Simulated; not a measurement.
# NbCu3S4, a composed functional: a self-consistent calculation at fixed positions

Program: an electronic-structure code (development build), plane waves with its own PAW datasets. The cell is a known structure type with other elements put in, then strained and with its atoms displaced. It was generated, and needn't be a real material.

## Input

Lengths are in Å, energies in eV and positions fractional. Keys for the starting density, mixing and convergence are left out.

```yaml
crystal:
  lattice:
    - [5.304956, 0.002373, -0.04803]
    - [0.002373, 5.32569, -0.123246]
    - [-0.04803, -0.123246, 5.282343]
  atoms:
    - { symbol: Nb, position: [0.994674, 0.992998, 0.989959] }
    - { symbol: Cu, position: [0.505027, 0.000465, 0.001484] }
    - { symbol: Cu, position: [0.000999, 0.493175, 0.005655] }
    - { symbol: Cu, position: [0.00818, 0.996707, 0.498945] }
    - { symbol: S, position: [0.229438, 0.231408, 0.233958] }
    - { symbol: S, position: [0.232836, 0.772552, 0.76737] }
    - { symbol: S, position: [0.768368, 0.761778, 0.237968] }
    - { symbol: S, position: [0.757164, 0.232833, 0.767615] }
kpoints:
  mp_grid: { grid: [2, 2, 2], shift: [0, 0, 0] }
magnetization:
  spin_polarized: false
scf:
  occupations: { method: fermi_dirac }
hamiltonian:
  pseudopotentials: { kind: paw }
  xc: { preset: r2scan0, exx: 0.178 }
basis:
  ecutwfc: 500
```

## Result

The hybrid ran on the mesh above. Its free energy and density were then corrected to a 4×4×4 mesh, by adding the change that an r2SCAN run showed between the two meshes.

- Free energy: -28078.8377 eV per cell, -3509.8547 eV per atom (its zero depends on the PAW datasets)
- Valence electrons: 94
- k-points at the start of the run: 8
- Spin: not polarised

Electrons near each atom are the smooth valence density's integral over a sphere (radii in Å: Nb 1.40, Cu 1.40, S 1.32). The spheres may overlap, only waves up to 11 Å⁻¹ are summed, and the values aren't ionic charges.

| Atom | Electrons |
|---|---|
| Nb 1 | 12.61 |
| Cu 2 | 19.18 |
| Cu 3 | 19.14 |
| Cu 4 | 19.21 |
| S 5 | 5.76 |
| S 6 | 5.87 |
| S 7 | 5.70 |
| S 8 | 5.73 |

Long-wave Fourier components of the smooth valence density, as the integral over the cell of the density times exp(-iG·r), in electrons:

| h k l | d, Å | Re | Im |
|---|---|---|---|
| 0 1 0 | 5.321 | 29.5 | 0.01 |
| 1 0 0 | 5.304 | 29.3 | -0.05 |
| 0 0 1 | 5.277 | 29.2 | -0.28 |
| 0 1 -1 | 3.837 | -7.27 | -1.86 |
| 1 0 -1 | 3.776 | -7.30 | 1.74 |
| 1 1 0 | 3.757 | -7.32 | 0.03 |
| 1 -1 0 | 3.756 | -7.34 | -0.44 |
| 1 0 1 | 3.708 | -7.37 | 1.10 |
| 0 1 1 | 3.663 | -7.35 | 0.26 |
| 1 1 -1 | 3.129 | -37.1 | -11.2 |
| 1 -1 1 | 3.090 | -37.2 | -7.77 |
| 1 -1 -1 | 3.032 | -37.4 | 11.6 |
| 1 1 1 | 2.997 | -37.1 | 12.2 |
| 0 2 0 | 2.661 | 39.2 | 2.16 |

This state isn't known to be the ground state.
